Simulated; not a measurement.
# SO6, B3LYP: a self-consistent calculation at fixed positions

Program: an electronic-structure code (development build), plane waves with its own PAW datasets. The system is an isolated atom, molecule or cluster in a periodic box.

## Input

Lengths are in Å, energies in eV and positions fractional. Keys for the starting density, mixing and convergence are left out.

```yaml
crystal:
  lattice:
    - [13.48964, 0.0, 0.0]
    - [0.0, 13.219726, 0.0]
    - [0.0, 0.0, 13.286582]
  atoms:
    - { symbol: S, position: [0.501003588, 0.497710677, 0.498263539] }
    - { symbol: O, position: [0.520134743, 0.597300194, 0.548350864] }
    - { symbol: O, position: [0.492455859, 0.452464977, 0.599326518] }
    - { symbol: O, position: [0.485519197, 0.402699806, 0.452862293] }
    - { symbol: O, position: [0.518895512, 0.548106102, 0.400673482] }
    - { symbol: O, position: [0.605357825, 0.476879616, 0.502346659] }
    - { symbol: O, position: [0.394642175, 0.523497372, 0.495461582] }
kpoints:
  mp_grid: { grid: [1, 1, 1], shift: [0, 0, 0] }
magnetization:
  spin_polarized: false
scf:
  occupations: { method: fermi_dirac }
hamiltonian:
  pseudopotentials: { kind: paw }
  xc: b3lyp
basis:
  ecutwfc: 420
```

## Result

- Free energy: -4299.7225 eV per cell, -614.2461 eV per atom (its zero depends on the PAW datasets)
- Valence electrons: 42
- k-points at the start of the run: 1
- Spin: not polarised

Electrons near each atom are the smooth valence density's integral over a sphere (radii in Å: S 1.32, O 0.95). The spheres may overlap, only waves up to 11 Å⁻¹ are summed, and the values aren't ionic charges.

| Atom | Electrons |
|---|---|
| S 1 | 13.70 |
| O 2 | 5.68 |
| O 3 | 5.72 |
| O 4 | 5.85 |
| O 5 | 5.71 |
| O 6 | 5.78 |
| O 7 | 5.73 |

Long-wave Fourier components of the smooth valence density, as its integral over the cell times exp(-iG·r), in electrons:

| h k l | d, Å | Re | Im |
|---|---|---|---|
| 1 0 0 | 13.490 | -38.4 | 0.64 |
| 0 0 1 | 13.287 | -38.3 | -0.10 |
| 0 1 0 | 13.220 | -38.2 | -0.04 |
| 1 0 1 | 9.466 | 34.9 | -0.47 |
| 1 0 -1 | 9.466 | 34.8 | -0.61 |
| 1 1 0 | 9.442 | 34.8 | -0.51 |
| 1 -1 0 | 9.442 | 34.8 | -0.65 |
| 0 1 1 | 9.371 | 34.9 | 0.15 |
| 0 1 -1 | 9.371 | 34.7 | -0.05 |
| 1 1 1 | 7.696 | -31.8 | 0.37 |
| 1 1 -1 | 7.696 | -31.5 | 0.45 |
| 1 -1 1 | 7.696 | -31.4 | 0.46 |
| 1 -1 -1 | 7.696 | -31.4 | 0.66 |
| 2 0 0 | 6.745 | 29.5 | -1.21 |

This state isn't known to be the ground state.
